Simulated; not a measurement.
# Lu2S2, a composed functional: a self-consistent calculation at fixed positions

Program: an electronic-structure code (development build), plane waves with its own PAW datasets. The cell is a known structure type with other elements put in, then strained and with its atoms displaced. It was generated, and needn't be a real material.

## Input

Lengths are in Å, energies in eV and positions fractional. Keys for the starting density, mixing and convergence are left out.

```yaml
crystal:
  lattice:
    - [2.675829, 2.804576, -0.021889]
    - [2.646403, -2.776527, 0.013653]
    - [0.10647, 0.139729, -21.798665]
  atoms:
    - { symbol: Lu, position: [0.986967, 0.987702, 0.823864] }
    - { symbol: Lu, position: [0.008678, 0.995909, 0.171388] }
    - { symbol: S, position: [0.494046, 0.490375, 0.796907] }
    - { symbol: S, position: [0.507482, 0.473156, 0.200572] }
kpoints:
  mp_grid: { grid: [5, 5, 1], shift: [0.0, 0.0, 0.5] }
magnetization:
  spin_polarized: false
scf:
  occupations: { method: fermi_dirac, width: 0.0116 }
  lower_state_search: "off"
hamiltonian:
  pseudopotentials: { kind: paw }
  xc: { exchange: r2scan, correlation: pbe }
basis:
  ecutwfc: 500
```

## Result

- Free energy: -31298.7930 eV per cell, -7824.6982 eV per atom (its zero depends on the PAW datasets)
- Energy extrapolated to zero smearing: -31298.7919 eV per cell
- Valence electrons: 62
- k-points at the start of the run: 13
- Spin: not polarised

Electrons near each atom are the smooth valence density's integral over a sphere (radii in Å: Lu 1.40, S 1.32). The spheres may overlap, only waves up to 11 Å⁻¹ are summed, and the values aren't ionic charges.

| Atom | Electrons |
|---|---|
| Lu 1 | 22.67 |
| Lu 2 | 22.66 |
| S 3 | 5.38 |
| S 4 | 5.37 |

Long-wave Fourier components of the smooth valence density, as the integral over the cell of the density times exp(-iG·r), in electrons:

| h k l | d, Å | Re | Im |
|---|---|---|---|
| 0 0 1 | 21.797 | 26.3 | 0.37 |
| 0 0 2 | 10.899 | -36.8 | -0.97 |
| 0 0 3 | 7.266 | -53.6 | -2.22 |
| 0 0 4 | 5.449 | -11.2 | -0.76 |
| 0 0 5 | 4.359 | 35.9 | 2.39 |
| 1 0 0 | 3.872 | 30.8 | 0.57 |
| 0 1 0 | 3.831 | 30.8 | 1.09 |
| 1 0 1 | 3.821 | 13.4 | 0.44 |
| 1 0 -1 | 3.803 | 17.4 | 0.01 |
| 0 1 -1 | 3.776 | 16.6 | 0.47 |
| 0 1 1 | 3.771 | 14.0 | 0.78 |
| 1 0 2 | 3.664 | -17.7 | -0.97 |
| 1 0 -2 | 3.633 | -13.8 | 0.19 |
| 0 0 6 | 3.633 | 38.2 | 3.35 |

This state isn't known to be the ground state.
